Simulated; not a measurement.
# NLa, a composed functional: a self-consistent calculation at fixed positions

Program: an electronic-structure code (development build), plane waves with its own PAW datasets. The cell is strained, with displaced atoms. It was generated, and needn't be a real material.

## Input

Lengths are in Å, energies in eV and positions fractional. Keys for the starting density, mixing and convergence are left out.

```yaml
crystal:
  lattice:
    - [0.007388, 2.704092, 2.627098]
    - [2.773089, -0.018898, 2.653384]
    - [2.783921, 2.74121, -0.02973]
  atoms:
    - { symbol: "N", position: [0.499735, 0.510545, 0.500613] }
    - { symbol: La, position: [0.00294, 0.991812, 0.012271] }
kpoints:
  mp_grid: { grid: [6, 6, 6], shift: [0.0, 0.0, 0.0] }
magnetization:
  spin_polarized: false
scf:
  occupations: { method: methfessel_paxton, width: 0.1117 }
  lower_state_search: "off"
hamiltonian:
  pseudopotentials: { kind: paw }
  xc: { exchange: r2scan, correlation: pbesol }
basis:
  ecutwfc: 500
```

## Result

- Free energy: -6663.8514 eV per cell, -3331.9257 eV per atom (its zero depends on the PAW datasets)
- Energy extrapolated to zero smearing: -6663.8514 eV per cell
- Valence electrons: 16
- k-points at the start of the run: 112
- Spin: not polarised

Electrons near each atom are the smooth valence density's integral over a sphere (radii in Å: N 1.02, La 1.40). The spheres may overlap, only waves up to 11 Å⁻¹ are summed, and the values aren't ionic charges.

| Atom | Electrons |
|---|---|
| N 1 | 4.73 |
| La 2 | 8.16 |

Long-wave Fourier components of the smooth valence density, as its integral over the cell times exp(-iG·r), in electrons:

| h k l | d, Å | Re | Im |
|---|---|---|---|
| 0 0 1 | 3.170 | 0.63 | -0.33 |
| 0 1 0 | 3.154 | 0.63 | 0.48 |
| 1 1 1 | 3.123 | 0.60 | 0.06 |
| 1 0 0 | 3.112 | 0.58 | -0.09 |
| 0 1 1 | 2.775 | 6.84 | -0.33 |
| 1 0 1 | 2.732 | 6.67 | -0.32 |
| 1 1 0 | 2.655 | 6.36 | -0.11 |
| 1 1 2 | 1.953 | 3.13 | -0.29 |
| 1 -1 0 | 1.940 | 3.07 | 0.04 |
| 0 1 -1 | 1.924 | 2.98 | 0.04 |
| 1 0 -1 | 1.919 | 2.97 | 0.08 |
| 1 2 1 | 1.917 | 2.94 | -0.23 |
| 2 1 1 | 1.884 | 2.78 | -0.18 |
| 0 1 2 | 1.671 | -0.75 | 0.05 |

This state isn't known to be the ground state.
